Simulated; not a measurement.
# La2Br4, PBE0: a self-consistent calculation at fixed positions

Program: an electronic-structure code (development build), plane waves with its own PAW datasets. The cell is strained, with displaced atoms. It was generated, and needn't be a real material.

## Input

Lengths are in Å, energies in eV and positions fractional. Keys for the starting density, mixing and convergence are left out.

```yaml
crystal:
  lattice:
    - [1.809621, 3.397912, 0.070603]
    - [-2.006674, 3.511681, 0.090972]
    - [-0.069076, 0.316353, 13.910316]
  atoms:
    - { symbol: La, position: [0.934651, 0.054398, 0.231253] }
    - { symbol: La, position: [0.88673, 0.064074, 0.747462] }
    - { symbol: Br, position: [0.385349, 0.286583, 0.387022] }
    - { symbol: Br, position: [0.692242, 0.633792, 0.876384] }
    - { symbol: Br, position: [0.276442, 0.38001, 0.127429] }
    - { symbol: Br, position: [0.597569, 0.777426, 0.638103] }
kpoints:
  mp_grid: { grid: [3, 3, 1], shift: [0, 0, 0] }
magnetization:
  spin_polarized: false
scf:
  occupations: { method: fermi_dirac }
hamiltonian:
  pseudopotentials: { kind: paw }
  xc: pbe0
basis:
  ecutwfc: 420
```

## Result

The hybrid ran on the mesh above. Its free energy and density were then corrected to a 6×5×2 mesh, by adding the change that a PBE run showed between the two meshes.

- Free energy: -23654.7428 eV per cell, -3942.4571 eV per atom (its zero depends on the PAW datasets)
- Valence electrons: 50
- k-points at the start of the run: 5
- Spin: not polarised

Electrons near each atom are the smooth valence density's integral over a sphere (radii in Å: La 1.40, Br 1.40). The spheres may overlap, only waves up to 11 Å⁻¹ are summed, and the values aren't ionic charges.

| Atom | Electrons |
|---|---|
| La 1 | 8.41 |
| La 2 | 8.45 |
| Br 3 | 6.13 |
| Br 4 | 6.24 |
| Br 5 | 6.40 |
| Br 6 | 6.37 |

Long-wave Fourier components of the smooth valence density, as its integral over the cell times exp(-iG·r), in electrons:

| h k l | d, Å | Re | Im |
|---|---|---|---|
| 0 0 1 | 13.899 | 1.05 | 0.68 |
| 0 0 2 | 6.949 | -17.5 | -2.19 |
| 0 0 3 | 4.633 | -2.26 | -1.89 |
| 0 0 4 | 3.475 | -4.49 | 5.36 |
| 1 1 0 | 3.448 | 1.72 | 2.25 |
| 0 1 0 | 3.421 | 3.88 | -3.27 |
| 1 1 1 | 3.382 | 7.87 | -1.69 |
| 0 1 1 | 3.345 | -10.7 | 1.47 |
| 1 1 -1 | 3.311 | -6.01 | -0.18 |
| 0 1 -1 | 3.299 | 5.20 | -0.72 |
| 1 0 0 | 3.257 | 0.64 | 4.40 |
| 1 0 1 | 3.181 | -5.46 | -0.93 |
| 1 0 -1 | 3.161 | 10.8 | 1.94 |
| 1 1 2 | 3.146 | -7.51 | -1.07 |

This state isn't known to be the ground state.
